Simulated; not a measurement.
# ZrGaNi2, PBE: a self-consistent calculation at fixed positions

Program: an electronic-structure code (development build), plane waves with its own PAW datasets. The cell matches entry 1522464 of the Crystallography Open Database, at 0.980 times its volume per atom.

## Input

Lengths are in Å, energies in eV and positions fractional. Keys for the starting density, mixing and convergence are left out.

```yaml
crystal:
  lattice:
    - [0.0, 3.031448, 3.031448]
    - [3.031448, 0.0, 3.031448]
    - [3.031448, 3.031448, 0.0]
  atoms:
    - { symbol: Zr, position: [0.5, 0.5, 0.5] }
    - { symbol: Ga, position: [0.0, 0.0, 0.0] }
    - { symbol: Ni, position: [0.25, 0.25, 0.25] }
    - { symbol: Ni, position: [0.75, 0.75, 0.75] }
kpoints:
  mp_grid: { grid: [5, 5, 5], shift: [0.0, 0.0, 0.0] }
magnetization:
  spin_polarized: false
scf:
  occupations: { method: fermi_dirac }
  lower_state_search: "off"
hamiltonian:
  pseudopotentials: { kind: paw }
  xc: pbe
basis:
  ecutwfc: 420
```

## Result

- Free energy: -19648.4823 eV per cell, -4912.1206 eV per atom (its zero depends on the PAW datasets)
- Energy extrapolated to zero smearing: -19648.4267 eV per cell
- Valence electrons: 61
- k-points at the start of the run: 10
- Spin: not polarised

Electrons near each atom are the smooth valence density's integral over a sphere (radii in Å: Zr 1.40, Ga 1.40, Ni 1.38). The spheres may overlap, only waves up to 11 Å⁻¹ are summed, and the values aren't ionic charges.

| Atom | Electrons |
|---|---|
| Zr 1 | 10.33 |
| Ga 2 | 12.36 |
| Ni 3 | 17.87 |
| Ni 4 | 17.87 |

Long-wave Fourier components of the smooth valence density, as its integral over the cell times exp(-iG·r), in electrons:

| h k l | d, Å | Re | Im |
|---|---|---|---|
| 0 0 1 | 3.500 | 2.86 | 0.00 |
| 0 1 0 | 3.500 | 2.86 | 0.00 |
| 1 0 0 | 3.500 | 2.86 | 0.00 |
| 1 1 1 | 3.500 | 2.86 | 0.00 |
| 0 1 1 | 3.031 | -12.3 | 0.00 |
| 1 0 1 | 3.031 | -12.3 | 0.00 |
| 1 1 0 | 3.031 | -12.3 | 0.00 |
| 0 1 -1 | 2.144 | 33.0 | 0.00 |
| 1 0 -1 | 2.144 | 33.0 | 0.00 |
| 1 1 2 | 2.144 | 33.0 | 0.00 |
| 1 2 1 | 2.144 | 33.0 | 0.00 |
| 1 -1 0 | 2.144 | 33.0 | 0.00 |
| 2 1 1 | 2.144 | 33.0 | 0.00 |
| 0 1 2 | 1.828 | 3.84 | 0.00 |

This state isn't known to be the ground state.
